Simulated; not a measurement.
# S4As2In2, r2SCAN: a self-consistent calculation at fixed positions

Program: an electronic-structure code (development build), plane waves with its own PAW datasets. The cell is a known structure type with other elements put in, then strained and with its atoms displaced. It was generated, and needn't be a real material.

## Input

Lengths are in Å, energies in eV and positions fractional. Keys for the starting density, mixing and convergence are left out.

```yaml
crystal:
  lattice:
    - [3.811646, -0.009583, 0.082128]
    - [-1.914122, 3.194609, -0.073083]
    - [0.319075, -0.143644, 14.182407]
  atoms:
    - { symbol: S, position: [0.360536, 0.706901, 0.590366] }
    - { symbol: S, position: [0.679014, 0.315276, 0.095777] }
    - { symbol: S, position: [0.345559, 0.678245, 0.896377] }
    - { symbol: S, position: [0.655386, 0.354644, 0.407254] }
    - { symbol: As, position: [0.348059, 0.657056, 0.251233] }
    - { symbol: As, position: [0.680196, 0.338407, 0.753219] }
    - { symbol: In, position: [0.989115, 0.992217, 0.000917] }
    - { symbol: In, position: [0.022538, 0.986469, 0.490649] }
kpoints:
  mp_grid: { grid: [6, 6, 2], shift: [0.5, 0.5, 0.5] }
magnetization:
  spin_polarized: false
scf:
  occupations: { method: cold, width: 0.0936 }
  lower_state_search: "off"
hamiltonian:
  pseudopotentials: { kind: paw }
  xc: r2scan
basis:
  ecutwfc: 500
```

## Result

- Free energy: -24574.8508 eV per cell, -3071.8563 eV per atom (its zero depends on the PAW datasets)
- Energy extrapolated to zero smearing: -24574.8526 eV per cell
- Valence electrons: 80
- k-points at the start of the run: 36
- Spin: not polarised

Electrons near each atom are the smooth valence density's integral over a sphere (radii in Å: S 1.32, As 1.40, In 1.40). The spheres may overlap, only waves up to 11 Å⁻¹ are summed, and the values aren't ionic charges.

| Atom | Electrons |
|---|---|
| S 1 | 5.32 |
| S 2 | 5.35 |
| S 3 | 5.28 |
| S 4 | 5.48 |
| As 5 | 13.43 |
| As 6 | 13.41 |
| In 7 | 11.53 |
| In 8 | 11.69 |

Long-wave Fourier components of the smooth valence density, as its integral over the cell times exp(-iG·r), in electrons:

| h k l | d, Å | Re | Im |
|---|---|---|---|
| 0 0 1 | 14.170 | -0.14 | -0.65 |
| 0 0 2 | 7.085 | 2.92 | 2.16 |
| 0 0 3 | 4.723 | -1.58 | -2.02 |
| 0 0 4 | 3.542 | 29.0 | -0.11 |
| 1 -1 0 | 3.277 | 0.36 | -0.71 |
| 1 0 0 | 3.264 | -1.00 | 0.76 |
| 1 -1 1 | 3.227 | 12.1 | -0.38 |
| 1 0 1 | 3.200 | -11.6 | 2.73 |
| 0 1 0 | 3.189 | -0.23 | 1.32 |
| 1 0 -1 | 3.162 | 12.9 | 1.33 |
| 1 -1 -1 | 3.159 | -13.0 | 4.68 |
| 0 1 -1 | 3.125 | -11.3 | -1.25 |
| 0 1 1 | 3.098 | 11.6 | -0.87 |
| 1 -1 2 | 3.030 | 22.5 | -1.23 |

This state isn't known to be the ground state.
